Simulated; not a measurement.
# Nd4Sb8Cu4, PBE: a self-consistent calculation at fixed positions

Program: an electronic-structure code (development build), plane waves with its own PAW datasets. The cell is strained, with displaced atoms. It was generated, and needn't be a real material.

## Input

Lengths are in Å, energies in eV and positions fractional. Keys for the starting density, mixing and convergence are left out.

```yaml
crystal:
  lattice:
    - [8.222057, -0.030792, 0.034321]
    - [-0.015396, 4.252671, -0.022546]
    - [4.151303, -0.068311, 9.802635]
  atoms:
    - { symbol: Nd, position: [0.492636, 0.265786, 0.240831] }
    - { symbol: Nd, position: [0.982931, 0.280374, 0.258389] }
    - { symbol: Nd, position: [0.983768, 0.80367, 0.738362] }
    - { symbol: Nd, position: [0.519618, 0.778873, 0.728796] }
    - { symbol: Sb, position: [0.286147, 0.205711, 0.661922] }
    - { symbol: Sb, position: [0.820119, 0.27792, 0.652772] }
    - { symbol: Sb, position: [0.204151, 0.758662, 0.352631] }
    - { symbol: Sb, position: [0.71414, 0.734807, 0.349803] }
    - { symbol: Sb, position: [0.143782, 0.25689, 0.49086] }
    - { symbol: Sb, position: [0.608165, 0.277558, 0.487985] }
    - { symbol: Sb, position: [0.382833, 0.706218, 0.503065] }
    - { symbol: Sb, position: [0.886484, 0.745893, 0.501337] }
    - { symbol: Cu, position: [0.379622, 0.258871, 0.998295] }
    - { symbol: Cu, position: [0.896679, 0.268719, 0.996411] }
    - { symbol: Cu, position: [0.137636, 0.777375, 0.981581] }
    - { symbol: Cu, position: [0.650643, 0.712166, 0.971631] }
kpoints:
  mp_grid: { grid: [3, 4, 2], shift: [0.5, 0.5, 0.5] }
magnetization:
  spin_polarized: false
scf:
  occupations: { method: fermi_dirac }
  lower_state_search: "off"
hamiltonian:
  pseudopotentials: { kind: paw }
  xc: pbe
basis:
  ecutwfc: 420
```

## Result

- Free energy: -107672.9857 eV per cell, -6729.5616 eV per atom (its zero depends on the PAW datasets)
- Energy extrapolated to zero smearing: -107671.8985 eV per cell
- Valence electrons: 252
- k-points at the start of the run: 12
- Spin: not polarised

Electrons near each atom are the smooth valence density's integral over a sphere (radii in Å: Nd 1.40, Sb 1.40, Cu 1.40). The spheres may overlap, only waves up to 11 Å⁻¹ are summed, and the values aren't ionic charges.

| Atom | Electrons |
|---|---|
| Nd 1 | 11.67 |
| Nd 2 | 11.74 |
| Nd 3 | 11.84 |
| Nd 4 | 11.74 |
| Sb 5 | 13.70 |
| Sb 6 | 13.70 |
| Sb 7 | 13.82 |
| Sb 8 | 13.83 |
| Sb 9 | 13.97 |
| Sb 10 | 13.88 |
| Sb 11 | 13.90 |
| Sb 12 | 13.92 |
| Cu 13 | 18.13 |
| Cu 14 | 18.14 |
| Cu 15 | 18.10 |
| Cu 16 | 18.17 |

Long-wave Fourier components of the smooth valence density, as its integral over the cell times exp(-iG·r), in electrons:

| h k l | d, Å | Re | Im |
|---|---|---|---|
| 0 0 1 | 9.785 | -17.7 | 5.33 |
| 1 0 1 | 7.602 | 0.09 | 2.77 |
| 1 0 0 | 7.558 | 4.04 | -0.15 |
| 1 0 2 | 5.131 | -2.36 | -4.22 |
| 1 0 -1 | 5.090 | 2.87 | -0.33 |
| 0 0 2 | 4.892 | 57.6 | 10.2 |
| 0 1 0 | 4.252 | -6.94 | -0.73 |
| 2 0 1 | 4.111 | -0.15 | -0.67 |
| 0 1 -1 | 3.915 | 5.99 | -11.7 |
| 0 1 1 | 3.885 | -3.69 | 4.35 |
| 2 0 2 | 3.801 | 12.1 | -10.2 |
| 2 0 0 | 3.779 | -1.56 | 5.54 |
| 1 -1 1 | 3.729 | 0.03 | 0.80 |
| 1 -1 0 | 3.710 | 11.3 | -10.8 |

This state isn't known to be the ground state.
